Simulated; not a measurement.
# Ni4Ge6Br6, PBEsol: a self-consistent calculation at fixed positions

Program: an electronic-structure code (development build), plane waves with its own PAW datasets. The cell is a crystal's, with a point defect. It was generated, and needn't be a real material.

## Input

Lengths are in Å, energies in eV and positions fractional. Keys for the starting density, mixing and convergence are left out.

```yaml
crystal:
  lattice:
    - [4.503314, 0.092923, 0.043153]
    - [2.140639, -5.452541, 0.002425]
    - [-0.14154, -0.052577, -14.860642]
  atoms:
    - { symbol: Ni, position: [0.826175, 0.307478, 0.746803] }
    - { symbol: Ge, position: [0.171922, 0.680454, 0.248562] }
    - { symbol: Br, position: [0.395088, 0.164449, 0.887825] }
    - { symbol: Br, position: [0.587951, 0.809201, 0.391968] }
    - { symbol: Br, position: [0.586194, 0.819942, 0.116623] }
    - { symbol: Br, position: [0.438483, 0.153827, 0.610194] }
    - { symbol: Ge, position: [0.712442, 0.595362, 0.894522] }
    - { symbol: Ni, position: [0.276121, 0.376545, 0.387903] }
    - { symbol: Ni, position: [0.302352, 0.401368, 0.109951] }
    - { symbol: Ni, position: [0.692775, 0.605703, 0.603121] }
    - { symbol: Ge, position: [0.144731, 0.734498, 0.966679] }
    - { symbol: Ge, position: [0.856673, 0.25669, 0.468619] }
    - { symbol: Ge, position: [0.893618, 0.249967, 0.034578] }
    - { symbol: Ge, position: [0.106799, 0.762662, 0.53252] }
    - { symbol: Br, position: [0.1285, 0.715439, 0.750545] }
    - { symbol: Br, position: [0.890452, 0.257602, 0.249272] }
kpoints:
  mp_grid: { grid: [4, 4, 2], shift: [0.0, 0.0, 0.5] }
magnetization:
  spin_polarized: false
scf:
  occupations: { method: fermi_dirac, width: 0.0463 }
  lower_state_search: "off"
hamiltonian:
  pseudopotentials: { kind: paw }
  xc: pbesol
basis:
  ecutwfc: 420
```

## Result

- Free energy: -65153.8071 eV per cell, -4072.1129 eV per atom (its zero depends on the PAW datasets)
- Energy extrapolated to zero smearing: -65153.7591 eV per cell
- Valence electrons: 198
- k-points at the start of the run: 16
- Spin: not polarised

Electrons near each atom are the smooth valence density's integral over a sphere (radii in Å: Ni 1.38, Ge 1.40, Br 1.40). The spheres may overlap, only waves up to 11 Å⁻¹ are summed, and the values aren't ionic charges.

| Atom | Electrons |
|---|---|
| Ni 1 | 16.90 |
| Ge 2 | 12.40 |
| Br 3 | 5.96 |
| Br 4 | 5.97 |
| Br 5 | 5.96 |
| Br 6 | 5.93 |
| Ge 7 | 12.65 |
| Ni 8 | 17.20 |
| Ni 9 | 17.24 |
| Ni 10 | 17.17 |
| Ge 11 | 12.63 |
| Ge 12 | 12.53 |
| Ge 13 | 12.54 |
| Ge 14 | 12.51 |
| Br 15 | 5.95 |
| Br 16 | 5.95 |

Long-wave Fourier components of the smooth valence density, as its integral over the cell times exp(-iG·r), in electrons:

| h k l | d, Å | Re | Im |
|---|---|---|---|
| 0 0 1 | 14.858 | -3.73 | 0.32 |
| 0 0 2 | 7.429 | 23.1 | -5.17 |
| 0 1 0 | 5.495 | -51.0 | -7.67 |
| 0 1 1 | 5.165 | -6.45 | 0.37 |
| 0 1 -1 | 5.144 | 5.30 | -2.70 |
| 0 0 3 | 4.953 | 0.75 | -6.19 |
| 0 1 2 | 4.432 | 6.47 | 7.94 |
| 0 1 -2 | 4.405 | -1.62 | 2.09 |
| 1 0 0 | 4.225 | 19.5 | -0.97 |
| 1 1 0 | 4.106 | 16.2 | -1.40 |
| 1 0 -1 | 4.086 | 40.3 | -8.78 |
| 1 0 1 | 4.043 | -38.7 | -6.10 |
| 1 1 -1 | 3.973 | -30.9 | -3.07 |
| 1 1 1 | 3.943 | 35.8 | 9.68 |

This state isn't known to be the ground state.
